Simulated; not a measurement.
# CuAuK2Te2, r2SCAN with spin-orbit coupling: a self-consistent calculation at fixed positions

Program: an electronic-structure code (development build), plane waves with its own PAW datasets. The cell is a crystal's, with a point defect. It was generated, and needn't be a real material.

## Input

Lengths are in Å, energies in eV and positions fractional. Keys for the starting density, mixing and convergence are left out.

```yaml
crystal:
  lattice:
    - [2.253787, 3.895879, -0.006682]
    - [-2.257795, 3.898193, -0.001766]
    - [-0.010969, -0.010882, 10.094166]
  atoms:
    - { symbol: Cu, position: [0.366204, 0.321094, 0.75077] }
    - { symbol: Au, position: [0.74639, 0.584967, 0.246892] }
    - { symbol: K, position: [0.004417, 0.969066, 0.010645] }
    - { symbol: K, position: [0.048359, 0.931274, 0.505031] }
    - { symbol: Te, position: [0.311155, 0.35165, 0.25813] }
    - { symbol: Te, position: [0.602482, 0.653759, 0.74695] }
kpoints:
  mp_grid: { grid: [5, 5, 2], shift: [0.5, 0.0, 0.0] }
magnetization:
  noncollinear: true
  spin_orbit: true
scf:
  occupations: { method: fermi_dirac }
hamiltonian:
  pseudopotentials: { kind: paw_fr }
  xc: r2scan
basis:
  ecutwfc: 500
```

## Result

- Free energy: -36821.3827 eV per cell, -6136.8971 eV per atom (its zero depends on the PAW datasets)
- Energy extrapolated to zero smearing: -36821.3826 eV per cell
- Valence electrons: 88
- k-points at the start of the run: 26
- Spin: spinor wavefunctions, with every site's spin moment under 0.01 μB

Electrons near each atom are the smooth valence density's integral over a sphere (radii in Å: Cu 1.40, Au 1.40, K 1.40, Te 1.40). The spheres may overlap, only waves up to 11 Å⁻¹ are summed, and the values aren't ionic charges.

| Atom | Electrons |
|---|---|
| Cu 1 | 18.63 |
| Au 2 | 18.21 |
| K 3 | 7.84 |
| K 4 | 7.85 |
| Te 5 | 14.55 |
| Te 6 | 14.32 |

Long-wave Fourier components of the smooth valence density, as its integral over the cell times exp(-iG·r), in electrons:

| h k l | d, Å | Re | Im |
|---|---|---|---|
| 0 0 1 | 10.094 | -0.64 | 0.11 |
| 0 0 2 | 5.047 | -45.1 | -1.01 |
| 0 1 0 | 3.906 | -20.9 | -3.29 |
| 1 0 0 | 3.903 | -12.5 | -3.55 |
| 1 1 0 | 3.897 | -7.33 | 2.62 |
| 0 1 1 | 3.644 | 3.86 | 3.92 |
| 1 0 -1 | 3.644 | -8.03 | 17.3 |
| 0 1 -1 | 3.642 | -2.65 | -5.89 |
| 1 1 -1 | 3.638 | 6.11 | -5.92 |
| 1 0 1 | 3.637 | 9.19 | -12.9 |
| 1 1 1 | 3.633 | -5.92 | 5.49 |
| 0 0 3 | 3.365 | 1.08 | -3.24 |
| 1 0 -2 | 3.092 | 29.8 | 1.56 |
| 0 1 2 | 3.090 | 39.3 | 9.14 |

This state isn't known to be the ground state.
